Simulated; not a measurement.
# MoF6Zr, PBE: a self-consistent calculation at fixed positions

Program: an electronic-structure code (development build), plane waves with its own PAW datasets. The cell is a known structure type with other elements put in, then strained and with its atoms displaced. It was generated, and needn't be a real material.

## Input

Lengths are in Å, energies in eV and positions fractional. Keys for the starting density, mixing and convergence are left out.

```yaml
crystal:
  lattice:
    - [0.126863, 3.956401, 4.2205]
    - [4.393051, 0.012142, 4.33522]
    - [4.410479, 4.088549, -0.005285]
  atoms:
    - { symbol: Mo, position: [0.516696, 0.498057, 0.525047] }
    - { symbol: F, position: [0.171197, 0.311158, 0.737828] }
    - { symbol: F, position: [0.725442, 0.773852, 0.204005] }
    - { symbol: F, position: [0.73207, 0.223454, 0.267221] }
    - { symbol: F, position: [0.234052, 0.780484, 0.794686] }
    - { symbol: F, position: [0.246981, 0.706402, 0.272988] }
    - { symbol: F, position: [0.714225, 0.325215, 0.723195] }
    - { symbol: Zr, position: [0.97987, 0.038443, 0.023068] }
kpoints:
  mp_grid: { grid: [4, 4, 4], shift: [0.0, 0.0, 0.5] }
magnetization:
  spin_polarized: false
scf:
  occupations: { method: fermi_dirac }
  lower_state_search: "off"
hamiltonian:
  pseudopotentials: { kind: paw }
  xc: pbe
basis:
  ecutwfc: 420
```

## Result

- Free energy: -13991.3516 eV per cell, -1748.9189 eV per atom (its zero depends on the PAW datasets)
- Energy extrapolated to zero smearing: -13991.2330 eV per cell
- Valence electrons: 68
- k-points at the start of the run: 32
- Spin: not polarised

Electrons near each atom are the smooth valence density's integral over a sphere (radii in Å: Mo 1.40, F 0.96, Zr 1.40). The spheres may overlap, only waves up to 11 Å⁻¹ are summed, and the values aren't ionic charges.

| Atom | Electrons |
|---|---|
| Mo 1 | 13.62 |
| F 2 | 6.71 |
| F 3 | 6.69 |
| F 4 | 6.77 |
| F 5 | 6.69 |
| F 6 | 6.73 |
| F 7 | 7.03 |
| Zr 8 | 10.33 |

Long-wave Fourier components of the smooth valence density, as its integral over the cell times exp(-iG·r), in electrons:

| h k l | d, Å | Re | Im |
|---|---|---|---|
| 0 0 1 | 4.920 | -1.69 | 0.39 |
| 1 1 1 | 4.901 | 2.13 | -0.02 |
| 0 1 0 | 4.884 | -6.22 | -1.08 |
| 1 0 0 | 4.711 | -1.45 | 2.51 |
| 0 1 1 | 4.335 | 29.8 | -3.96 |
| 1 1 0 | 4.278 | 29.5 | -1.10 |
| 1 0 1 | 4.013 | 28.2 | 0.75 |
| 1 2 1 | 3.086 | 1.79 | -3.99 |
| 1 0 -1 | 3.006 | 3.29 | -1.58 |
| 1 1 2 | 2.998 | 1.72 | 1.51 |
| 0 1 -1 | 2.971 | 4.82 | 8.49 |
| 1 -1 0 | 2.895 | 1.32 | 3.58 |
| 2 1 1 | 2.885 | 3.30 | -10.8 |
| 1 2 2 | 2.630 | -6.59 | 0.47 |

This state isn't known to be the ground state.
